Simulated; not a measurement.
# PrO6C3H3, PBE: a self-consistent calculation at fixed positions

Program: an electronic-structure code (development build), plane waves with its own PAW datasets. The cell is disordered. It was generated, and needn't be a real material.

## Input

Lengths are in Å, energies in eV and positions fractional. Keys for the starting density, mixing and convergence are left out.

```yaml
crystal:
  lattice:
    - [4.22087, 0.591556, -0.145091]
    - [-0.143925, 5.632078, 0.322606]
    - [0.295506, -0.296866, 5.568126]
  atoms:
    - { symbol: Pr, position: [0.446008, 0.772091, 0.858878] }
    - { symbol: O, position: [0.837568, 0.476822, 0.438071] }
    - { symbol: O, position: [0.829801, 0.309509, 0.784326] }
    - { symbol: O, position: [0.233508, 0.282375, 0.377196] }
    - { symbol: O, position: [0.405387, 0.272117, 0.695616] }
    - { symbol: O, position: [0.895982, 0.071159, 0.050121] }
    - { symbol: O, position: [0.255228, 0.716341, 0.361307] }
    - { symbol: C, position: [0.606772, 0.344111, 0.174623] }
    - { symbol: C, position: [0.763217, 0.113637, 0.494727] }
    - { symbol: C, position: [0.182336, 0.32267, 0.012284] }
    - { symbol: H, position: [0.570461, 0.043956, 0.234205] }
    - { symbol: H, position: [0.6985, 0.762629, 0.402837] }
    - { symbol: H, position: [0.091509, 0.470313, 0.658173] }
kpoints:
  mp_grid: { grid: [4, 3, 3], shift: [0.0, 0.0, 0.5] }
magnetization:
  spin_polarized: false
scf:
  occupations: { method: fermi_dirac }
  lower_state_search: "off"
hamiltonian:
  pseudopotentials: { kind: paw }
  xc: pbe
basis:
  ecutwfc: 420
```

## Result

- Free energy: -11104.7808 eV per cell, -854.2139 eV per atom (its zero depends on the PAW datasets)
- Energy extrapolated to zero smearing: -11104.4459 eV per cell
- Valence electrons: 64
- k-points at the start of the run: 19
- Spin: not polarised

Electrons near each atom are the smooth valence density's integral over a sphere (radii in Å: Pr 1.40, O 0.95, C 1.06, H 0.66). The spheres may overlap, only waves up to 11 Å⁻¹ are summed, and the values aren't ionic charges.

| Atom | Electrons |
|---|---|
| Pr 1 | 10.17 |
| O 2 | 5.33 |
| O 3 | 5.37 |
| O 4 | 5.30 |
| O 5 | 5.39 |
| O 6 | 5.39 |
| O 7 | 5.30 |
| C 8 | 3.12 |
| C 9 | 3.03 |
| C 10 | 3.13 |
| H 11 | 0.49 |
| H 12 | 0.43 |
| H 13 | 0.45 |

Long-wave Fourier components of the smooth valence density, as its integral over the cell times exp(-iG·r), in electrons:

| h k l | d, Å | Re | Im |
|---|---|---|---|
| 0 1 0 | 5.608 | -4.89 | -11.4 |
| 0 0 1 | 5.583 | -1.50 | 2.07 |
| 1 0 0 | 4.238 | -3.40 | -1.36 |
| 0 1 1 | 3.959 | 8.02 | 2.41 |
| 0 1 -1 | 3.954 | 6.04 | 1.50 |
| 1 1 0 | 3.578 | 5.29 | -5.04 |
| 1 0 1 | 3.393 | -3.60 | -4.28 |
| 1 0 -1 | 3.358 | 0.99 | 7.44 |
| 1 -1 0 | 3.213 | -5.66 | 7.80 |
| 1 1 1 | 3.026 | 10.2 | -3.43 |
| 1 1 -1 | 2.999 | 1.53 | -2.10 |
| 0 2 0 | 2.804 | -13.7 | 4.60 |
| 1 -1 1 | 2.794 | 1.49 | 5.18 |
| 0 0 2 | 2.792 | -0.03 | 10.9 |

This state isn't known to be the ground state.
